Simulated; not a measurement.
# GdCa, PBE: a self-consistent calculation at fixed positions

Program: an electronic-structure code (development build), plane waves with its own PAW datasets. The cell is a known structure type with other elements put in, then strained and with its atoms displaced. It was generated, and needn't be a real material.

## Input

Lengths are in Å, energies in eV and positions fractional. Keys for the starting density, mixing and convergence are left out.

```yaml
crystal:
  lattice:
    - [-0.035655, 3.212358, 3.12298]
    - [3.231309, -0.030764, 3.118089]
    - [3.215327, 3.191485, -0.014781]
  atoms:
    - { symbol: Gd, position: [0.977266, 0.993369, 0.03135] }
    - { symbol: Ca, position: [0.487195, 0.52867, 0.480849] }
kpoints:
  mp_grid: { grid: [5, 5, 5], shift: [0.5, 0.5, 0.0] }
magnetization:
  spin_polarized: false
scf:
  occupations: { method: fermi_dirac }
  lower_state_search: "off"
hamiltonian:
  pseudopotentials: { kind: paw }
  xc: pbe
basis:
  ecutwfc: 420
```

## Result

- Free energy: -11140.7918 eV per cell, -5570.3959 eV per atom (its zero depends on the PAW datasets)
- Energy extrapolated to zero smearing: -11140.3460 eV per cell
- Valence electrons: 28
- k-points at the start of the run: 63
- Spin: not polarised

Electrons near each atom are the smooth valence density's integral over a sphere (radii in Å: Gd 1.40, Ca 1.40). The spheres may overlap, only waves up to 11 Å⁻¹ are summed, and the values aren't ionic charges.

| Atom | Electrons |
|---|---|
| Gd 1 | 15.90 |
| Ca 2 | 8.58 |

Long-wave Fourier components of the smooth valence density, as its integral over the cell times exp(-iG·r), in electrons:

| h k l | d, Å | Re | Im |
|---|---|---|---|
| 1 0 0 | 3.711 | 5.65 | 1.23 |
| 0 1 0 | 3.704 | 5.84 | 1.68 |
| 0 0 1 | 3.681 | 5.53 | -3.17 |
| 1 1 1 | 3.658 | 5.70 | -0.28 |
| 0 1 1 | 3.241 | 16.8 | -2.07 |
| 1 0 1 | 3.217 | 16.7 | 0.55 |
| 1 1 0 | 3.128 | 16.2 | 1.43 |
| 1 -1 0 | 2.302 | 12.4 | 1.95 |
| 1 1 2 | 2.265 | 12.1 | -1.08 |
| 1 0 -1 | 2.258 | 11.8 | 2.50 |
| 0 1 -1 | 2.246 | 11.8 | 0.64 |
| 1 2 1 | 2.244 | 12.1 | -0.43 |
| 2 1 1 | 2.239 | 12.0 | 1.45 |
| 1 -1 -1 | 1.958 | 2.73 | 1.42 |

This state isn't known to be the ground state.
